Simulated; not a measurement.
# Ni3Y3In3, PBEsol: a self-consistent calculation at fixed positions

Program: an electronic-structure code (development build), plane waves with its own PAW datasets. The cell is a known structure type with other elements put in, at an estimated volume. It was generated, and needn't be a real material.

## Input

Lengths are in Å, energies in eV and positions fractional. Keys for the starting density, mixing and convergence are left out.

```yaml
crystal:
  lattice:
    - [7.538008, 0.0, 0.0]
    - [-3.769004, 6.528108, 0.0]
    - [0.0, 0.0, 3.891223]
  atoms:
    - { symbol: Ni, position: [0.3333, 0.6667, 0.0] }
    - { symbol: Ni, position: [0.6667, 0.3333, 0.0] }
    - { symbol: "Y", position: [0.40603, 0.0, 0.5] }
    - { symbol: "Y", position: [0.59397, 0.59397, 0.5] }
    - { symbol: "Y", position: [0.0, 0.40603, 0.5] }
    - { symbol: In, position: [0.7427, 0.0, 0.0] }
    - { symbol: In, position: [0.2573, 0.2573, 0.0] }
    - { symbol: In, position: [0.0, 0.7427, 0.0] }
    - { symbol: Ni, position: [0.0, 0.0, 0.5] }
kpoints:
  mp_grid: { grid: [3, 3, 5], shift: [0.0, 0.0, 0.0] }
magnetization:
  spin_polarized: false
scf:
  occupations: { method: fermi_dirac }
  lower_state_search: "off"
hamiltonian:
  pseudopotentials: { kind: paw }
  xc: pbesol
basis:
  ecutwfc: 420
```

## Result

- Free energy: -45380.9753 eV per cell, -5042.3306 eV per atom (its zero depends on the PAW datasets)
- Energy extrapolated to zero smearing: -45380.8463 eV per cell
- Valence electrons: 126
- k-points at the start of the run: 12
- Spin: not polarised

Electrons near each atom are the smooth valence density's integral over a sphere (radii in Å: Ni 1.38, Y 1.40, In 1.40). The spheres may overlap, only waves up to 11 Å⁻¹ are summed, and the values aren't ionic charges.

| Atom | Electrons |
|---|---|
| Ni 1 | 17.50 |
| Ni 2 | 17.50 |
| Y 3 | 8.84 |
| Y 4 | 8.84 |
| Y 5 | 8.84 |
| In 6 | 11.58 |
| In 7 | 11.58 |
| In 8 | 11.58 |
| Ni 9 | 17.59 |

Long-wave Fourier components of the smooth valence density, as its integral over the cell times exp(-iG·r), in electrons:

| h k l | d, Å | Re | Im |
|---|---|---|---|
| 0 1 0 | 6.528 | 4.33 | 0.00 |
| 1 0 0 | 6.528 | 4.33 | 0.00 |
| 1 -1 0 | 6.528 | 4.32 | 0.00 |
| 0 0 1 | 3.891 | 22.5 | 0.00 |
| 1 1 0 | 3.769 | 26.7 | 5.44 |
| 1 -2 0 | 3.769 | 26.7 | 5.44 |
| 2 -1 0 | 3.769 | 26.7 | -5.44 |
| 0 1 1 | 3.342 | -17.3 | 0.00 |
| 0 1 -1 | 3.342 | -17.3 | 0.00 |
| 1 0 1 | 3.342 | -17.3 | 0.00 |
| 1 0 -1 | 3.342 | -17.3 | 0.00 |
| 1 -1 1 | 3.342 | -17.3 | 0.00 |
| 1 -1 -1 | 3.342 | -17.3 | 0.00 |
| 0 2 0 | 3.264 | 1.99 | 0.00 |

This state isn't known to be the ground state.
